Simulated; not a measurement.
# BeSe, PBE: a self-consistent calculation at fixed positions

Program: an electronic-structure code (development build), plane waves with its own PAW datasets. The cell matches entry 9008837 of the Crystallography Open Database, at 1.046 times its volume per atom.

## Input

Lengths are in Å, energies in eV and positions fractional. Keys for the starting density, mixing and convergence are left out.

```yaml
crystal:
  lattice:
    - [0.0, 2.573591, 2.573591]
    - [2.573591, 0.0, 2.573591]
    - [2.573591, 2.573591, 0.0]
  atoms:
    - { symbol: Be, position: [0.0, 0.0, 0.0], spin: 0.5 }
    - { symbol: Se, position: [0.25, 0.25, 0.25], spin: 0.5 }
kpoints:
  mp_grid: { grid: [6, 6, 6], shift: [0.0, 0.0, 0.0] }
magnetization:
  spin_polarized: true
scf:
  occupations: { method: fermi_dirac, width: 0.0241 }
hamiltonian:
  pseudopotentials: { kind: paw }
  xc: pbe
basis:
  ecutwfc: 420
total_charge: -1.0
```

## Result

- Free energy: -5552.7165 eV per cell, -2776.3582 eV per atom (its zero depends on the PAW datasets)
- Energy extrapolated to zero smearing: -5552.7146 eV per cell
- Valence electrons: 19
- k-points at the start of the run: 16
- Spin: collinear, with every site's spin moment under 0.01 μB

Electrons near each atom are the smooth valence density's integral over a sphere (radii in Å: Be 1.31, Se 1.40). The spheres may overlap, only waves up to 11 Å⁻¹ are summed, and the values aren't ionic charges.

| Atom | Electrons |
|---|---|
| Be 1 | 2.48 |
| Se 2 | 15.50 |

Long-wave Fourier components of the smooth valence density, as its integral over the cell times exp(-iG·r), in electrons:

| h k l | d, Å | Re | Im |
|---|---|---|---|
| 0 1 0 | 2.972 | 0.60 | -10.8 |
| 1 0 0 | 2.972 | 0.60 | -10.8 |
| 1 1 1 | 2.972 | 0.60 | 10.8 |
| 0 0 1 | 2.972 | 0.60 | -10.8 |
| 0 1 1 | 2.574 | -9.45 | 0.00 |
| 1 0 1 | 2.574 | -9.45 | 0.00 |
| 1 1 0 | 2.574 | -9.45 | 0.00 |
| 1 -1 0 | 1.820 | 7.04 | 0.00 |
| 1 2 1 | 1.820 | 7.04 | 0.00 |
| 2 1 1 | 1.820 | 7.04 | 0.00 |
| 0 1 -1 | 1.820 | 7.04 | 0.00 |
| 1 0 -1 | 1.820 | 7.04 | 0.00 |
| 1 1 2 | 1.820 | 7.04 | 0.00 |
| 0 2 1 | 1.552 | -0.11 | 5.82 |

This state isn't known to be the ground state.
